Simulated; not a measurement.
# ReO6Nd2Zn, r2SCAN: a self-consistent calculation at fixed positions

Program: an electronic-structure code (development build), plane waves with its own PAW datasets. The cell is a slab in vacuum. It was generated, and needn't be a real material.

## Input

Lengths are in Å, energies in eV and positions fractional. Keys for the starting density, mixing and convergence are left out.

```yaml
crystal:
  lattice:
    - [5.525496, 0.0, 0.0]
    - [2.714124, -4.81653, 0.0]
    - [0.0, 0.0, 16.858255]
  atoms:
    - { symbol: Re, position: [0.512871, 0.456601, 0.034326] }
    - { symbol: O, position: [0.018314, 0.434974, 0.229793] }
    - { symbol: O, position: [0.582257, 0.162985, 0.088622] }
    - { symbol: O, position: [0.903934, 0.998572, 0.230224] }
    - { symbol: O, position: [0.197816, 0.664588, 0.108733] }
    - { symbol: O, position: [0.679795, 0.562587, 0.096541] }
    - { symbol: O, position: [0.457918, 0.922153, 0.216637] }
    - { symbol: Nd, position: [0.479462, 0.417307, 0.241865] }
    - { symbol: Nd, position: [0.161958, 0.135693, 0.090342] }
    - { symbol: Zn, position: [0.791826, 0.778182, 0.166283] }
kpoints:
  mp_grid: { grid: [4, 4, 1], shift: [0.5, 0.5, 0.0] }
magnetization:
  spin_polarized: false
scf:
  occupations: { method: fermi_dirac }
  lower_state_search: standard
hamiltonian:
  pseudopotentials: { kind: paw }
  xc: r2scan
basis:
  ecutwfc: 500
```

## Result

- Free energy: -32299.2605 eV per cell, -3229.9260 eV per atom (its zero depends on the PAW datasets)
- Energy extrapolated to zero smearing: -32298.8560 eV per cell
- Valence electrons: 91
- k-points at the start of the run: 8
- Spin: not polarised

Electrons near each atom are the smooth valence density's integral over a sphere (radii in Å: Re 1.40, O 0.95, Nd 1.40, Zn 1.40). The spheres may overlap, only waves up to 11 Å⁻¹ are summed, and the values aren't ionic charges.

| Atom | Electrons |
|---|---|
| Re 1 | 14.86 |
| O 2 | 5.53 |
| O 3 | 5.85 |
| O 4 | 5.54 |
| O 5 | 5.65 |
| O 6 | 5.93 |
| O 7 | 5.59 |
| Nd 8 | 11.29 |
| Nd 9 | 11.43 |
| Zn 10 | 12.21 |

Long-wave Fourier components of the smooth valence density, as its integral over the cell times exp(-iG·r), in electrons:

| h k l | d, Å | Re | Im |
|---|---|---|---|
| 0 0 1 | 16.858 | 49.7 | -62.2 |
| 0 0 2 | 8.429 | -11.5 | -49.6 |
| 0 0 3 | 5.619 | -16.1 | -7.94 |
| 0 1 0 | 4.816 | -10.8 | -2.76 |
| 1 0 0 | 4.814 | -13.6 | 4.54 |
| 1 1 0 | 4.772 | 5.75 | 4.83 |
| 0 1 1 | 4.631 | -6.40 | 0.69 |
| 0 1 -1 | 4.631 | -8.99 | -6.05 |
| 1 0 1 | 4.629 | -5.40 | 5.70 |
| 1 0 -1 | 4.629 | -15.0 | -3.58 |
| 1 1 1 | 4.592 | 11.4 | 1.54 |
| 1 1 -1 | 4.592 | 1.09 | -2.36 |
| 0 0 4 | 4.215 | 6.02 | -5.31 |
| 0 1 2 | 4.182 | -2.61 | -5.34 |

This state isn't known to be the ground state.
